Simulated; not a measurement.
# Br4Sr2, PBE: a self-consistent calculation at fixed positions

Program: an electronic-structure code (development build), plane waves with its own PAW datasets. The cell is a known structure type with other elements put in, then strained and with its atoms displaced. It was generated, and needn't be a real material.

## Input

Lengths are in Å, energies in eV and positions fractional. Keys for the starting density, mixing and convergence are left out.

```yaml
crystal:
  lattice:
    - [6.857217, -0.001555, 0.000901]
    - [-0.001622, 7.156352, 0.00086]
    - [0.000594, 0.000543, 4.522597]
  atoms:
    - { symbol: Br, position: [0.282871, 0.301313, 0.017873] }
    - { symbol: Br, position: [0.725413, 0.63908, 0.976394] }
    - { symbol: Br, position: [0.70593, 0.174255, 0.509805] }
    - { symbol: Br, position: [0.222252, 0.825928, 0.502346] }
    - { symbol: Sr, position: [0.010788, 0.973182, 0.042563] }
    - { symbol: Sr, position: [0.519202, 0.51295, 0.521518] }
kpoints:
  mp_grid: { grid: [3, 3, 4], shift: [0.0, 0.0, 0.5] }
magnetization:
  spin_polarized: false
scf:
  occupations: { method: fermi_dirac }
  lower_state_search: "off"
hamiltonian:
  pseudopotentials: { kind: paw }
  xc: pbe
basis:
  ecutwfc: 420
```

## Result

- Free energy: -18233.0359 eV per cell, -3038.8393 eV per atom (its zero depends on the PAW datasets)
- Energy extrapolated to zero smearing: -18233.0359 eV per cell
- Valence electrons: 48
- k-points at the start of the run: 18
- Spin: not polarised

Electrons near each atom are the smooth valence density's integral over a sphere (radii in Å: Br 1.40, Sr 1.40). The spheres may overlap, only waves up to 11 Å⁻¹ are summed, and the values aren't ionic charges.

| Atom | Electrons |
|---|---|
| Br 1 | 6.11 |
| Br 2 | 6.20 |
| Br 3 | 6.13 |
| Br 4 | 6.18 |
| Sr 5 | 8.01 |
| Sr 6 | 8.11 |

Long-wave Fourier components of the smooth valence density, as its integral over the cell times exp(-iG·r), in electrons:

| h k l | d, Å | Re | Im |
|---|---|---|---|
| 0 1 0 | 7.156 | -0.39 | 0.79 |
| 1 0 0 | 6.857 | -2.78 | 0.34 |
| 1 -1 0 | 4.952 | 14.1 | -6.10 |
| 1 1 0 | 4.950 | 14.6 | 0.03 |
| 0 0 1 | 4.523 | -0.28 | -0.31 |
| 0 1 1 | 3.824 | 3.08 | -2.71 |
| 0 1 -1 | 3.823 | 4.19 | 2.16 |
| 1 0 1 | 3.776 | 8.74 | -3.33 |
| 1 0 -1 | 3.775 | 11.7 | 1.42 |
| 0 2 0 | 3.578 | 2.58 | -0.49 |
| 2 0 0 | 3.429 | -2.65 | -4.89 |
| 1 -1 1 | 3.340 | 12.3 | -1.70 |
| 1 -1 -1 | 3.340 | 12.3 | -0.08 |
| 1 1 1 | 3.340 | -10.5 | -1.15 |

This state isn't known to be the ground state.
